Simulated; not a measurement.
# Ge8Li4Ca4, a composed functional: a self-consistent calculation at fixed positions

Program: an electronic-structure code (development build), plane waves with its own PAW datasets. The cell is strained, with displaced atoms. It was generated, and needn't be a real material.

## Input

Lengths are in Å, energies in eV and positions fractional. Keys for the starting density, mixing and convergence are left out.

```yaml
crystal:
  lattice:
    - [8.099361, -0.019478, 0.119577]
    - [-0.009486, 3.788121, 0.057781]
    - [0.159584, 0.158348, 10.887207]
  atoms:
    - { symbol: Ge, position: [0.672352, 0.246884, 0.678809] }
    - { symbol: Ge, position: [0.845955, 0.745388, 0.173384] }
    - { symbol: Ge, position: [0.160563, 0.254658, 0.822921] }
    - { symbol: Ge, position: [0.341857, 0.749618, 0.323758] }
    - { symbol: Li, position: [0.987964, 0.245766, 0.614215] }
    - { symbol: Li, position: [0.506431, 0.74231, 0.11858] }
    - { symbol: Li, position: [0.495587, 0.238931, 0.883772] }
    - { symbol: Li, position: [0.004796, 0.755156, 0.38357] }
    - { symbol: Ge, position: [0.218206, 0.247292, 0.439508] }
    - { symbol: Ge, position: [0.275975, 0.76149, 0.940924] }
    - { symbol: Ge, position: [0.716929, 0.246414, 0.065717] }
    - { symbol: Ge, position: [0.774508, 0.739853, 0.561197] }
    - { symbol: Ca, position: [0.13064, 0.2334, 0.135021] }
    - { symbol: Ca, position: [0.368578, 0.756442, 0.632979] }
    - { symbol: Ca, position: [0.636621, 0.245154, 0.356903] }
    - { symbol: Ca, position: [0.861113, 0.742259, 0.864461] }
kpoints:
  mp_grid: { grid: [3, 5, 2], shift: [0.0, 0.5, 0.5] }
magnetization:
  spin_polarized: false
scf:
  occupations: { method: fermi_dirac, width: 0.0203 }
  lower_state_search: "off"
hamiltonian:
  pseudopotentials: { kind: paw }
  xc: { exchange: rpw86, correlation: lyp }
basis:
  ecutwfc: 420
```

## Result

- Free energy: -42790.8564 eV per cell, -2674.4285 eV per atom (its zero depends on the PAW datasets)
- Energy extrapolated to zero smearing: -42790.8517 eV per cell
- Valence electrons: 164
- k-points at the start of the run: 15
- Spin: not polarised

Electrons near each atom are the smooth valence density's integral over a sphere (radii in Å: Ge 1.40, Li 1.40, Ca 1.40). The spheres may overlap, only waves up to 11 Å⁻¹ are summed, and the values aren't ionic charges.

| Atom | Electrons |
|---|---|
| Ge 1 | 13.16 |
| Ge 2 | 13.14 |
| Ge 3 | 13.09 |
| Ge 4 | 13.10 |
| Li 5 | 2.83 |
| Li 6 | 2.84 |
| Li 7 | 2.79 |
| Li 8 | 2.80 |
| Ge 9 | 13.11 |
| Ge 10 | 13.10 |
| Ge 11 | 13.12 |
| Ge 12 | 13.15 |
| Ca 13 | 8.46 |
| Ca 14 | 8.46 |
| Ca 15 | 8.49 |
| Ca 16 | 8.48 |

Long-wave Fourier components of the smooth valence density, as its integral over the cell times exp(-iG·r), in electrons:

| h k l | d, Å | Re | Im |
|---|---|---|---|
| 0 0 1 | 10.880 | 0.45 | -0.66 |
| 1 0 0 | 8.097 | 0.84 | 0.96 |
| 1 0 1 | 6.589 | 10.2 | 0.39 |
| 1 0 -1 | 6.405 | 11.0 | -0.54 |
| 0 0 2 | 5.440 | 2.02 | -1.07 |
| 1 0 2 | 4.579 | 42.7 | -2.08 |
| 1 0 -2 | 4.455 | -42.2 | -1.10 |
| 2 0 0 | 4.048 | -56.2 | -0.47 |
| 2 0 1 | 3.831 | 9.38 | -3.21 |
| 0 1 0 | 3.787 | 1.10 | -0.03 |
| 2 0 -1 | 3.758 | -7.77 | 1.79 |
| 0 0 3 | 3.627 | -0.61 | -0.61 |
| 0 1 1 | 3.610 | 9.57 | -0.55 |
| 0 1 -1 | 3.544 | -7.75 | 0.40 |

This state isn't known to be the ground state.
